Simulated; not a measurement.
# Ge2Th2O8, a composed functional: a self-consistent calculation at fixed positions

Program: an electronic-structure code (development build), plane waves with its own PAW datasets. The cell matches entry 1001686 of the Crystallography Open Database, at 0.983 times its volume per atom.

## Input

Lengths are in Å, energies in eV and positions fractional. Keys for the starting density, mixing and convergence are left out.

```yaml
crystal:
  lattice:
    - [-3.594409, 3.594409, 3.250877]
    - [3.594409, -3.594409, 3.250877]
    - [3.594409, 3.594409, -3.250877]
  atoms:
    - { symbol: Ge, position: [0.5, 0.5, 0.0] }
    - { symbol: Ge, position: [0.25, 0.75, 0.5] }
    - { symbol: Th, position: [0.0, 0.0, 0.0] }
    - { symbol: Th, position: [0.75, 0.25, 0.5] }
    - { symbol: O, position: [0.5017, 0.3214, 0.1803] }
    - { symbol: O, position: [0.0714, 0.3911, 0.3197] }
    - { symbol: O, position: [0.1411, 0.3214, 0.8197] }
    - { symbol: O, position: [0.0714, 0.7517, 0.6803] }
    - { symbol: O, position: [0.2483, 0.9286, 0.3197] }
    - { symbol: O, position: [0.6786, 0.4983, 0.8197] }
    - { symbol: O, position: [0.6089, 0.9286, 0.6803] }
    - { symbol: O, position: [0.6786, 0.8589, 0.1803] }
kpoints:
  mp_grid: { grid: [4, 4, 4], shift: [0.5, 0.5, 0.5] }
magnetization:
  spin_polarized: false
scf:
  occupations: { method: methfessel_paxton, width: 0.0456 }
  lower_state_search: "off"
hamiltonian:
  pseudopotentials: { kind: paw }
  xc:
    exchange: { pbe: { weight: 1.0, kappa: 1.284, mu: 0.2154 } }
    correlation: pbesol
basis:
  ecutwfc: 420
```

## Result

- Free energy: -39690.7629 eV per cell, -3307.5636 eV per atom (its zero depends on the PAW datasets)
- Energy extrapolated to zero smearing: -39690.7629 eV per cell
- Valence electrons: 100
- k-points at the start of the run: 11
- Spin: not polarised

Electrons near each atom are the smooth valence density's integral over a sphere (radii in Å: Ge 1.40, Th 1.40, O 0.95). The spheres may overlap, only waves up to 11 Å⁻¹ are summed, and the values aren't ionic charges.

| Atom | Electrons |
|---|---|
| Ge 1 | 15.21 |
| Ge 2 | 15.21 |
| Th 3 | 8.61 |
| Th 4 | 8.61 |
| O 5 | 5.82 |
| O 6 | 5.82 |
| O 7 | 5.82 |
| O 8 | 5.82 |
| O 9 | 5.82 |
| O 10 | 5.82 |
| O 11 | 5.82 |
| O 12 | 5.82 |

Long-wave Fourier components of the smooth valence density, as its integral over the cell times exp(-iG·r), in electrons:

| h k l | d, Å | Re | Im |
|---|---|---|---|
| 0 1 0 | 4.822 | -5.29 | 5.29 |
| 0 1 -1 | 4.822 | -5.29 | -5.29 |
| 1 0 0 | 4.822 | -5.29 | -5.29 |
| 1 0 -1 | 4.822 | -5.29 | 5.29 |
| 1 -1 1 | 3.594 | 38.3 | 0.00 |
| 1 -1 -1 | 3.594 | 38.3 | 0.00 |
| 0 1 1 | 2.882 | -13.3 | -13.3 |
| 0 1 -2 | 2.882 | -13.3 | 13.3 |
| 1 0 1 | 2.882 | -13.3 | 13.3 |
| 1 0 -2 | 2.882 | -13.3 | -13.3 |
| 1 -2 0 | 2.882 | -13.3 | 13.3 |
| 1 -2 1 | 2.882 | -13.3 | -13.3 |
| 2 -1 0 | 2.882 | -13.3 | 13.3 |
| 2 -1 -1 | 2.882 | -13.3 | -13.3 |

This state isn't known to be the ground state.
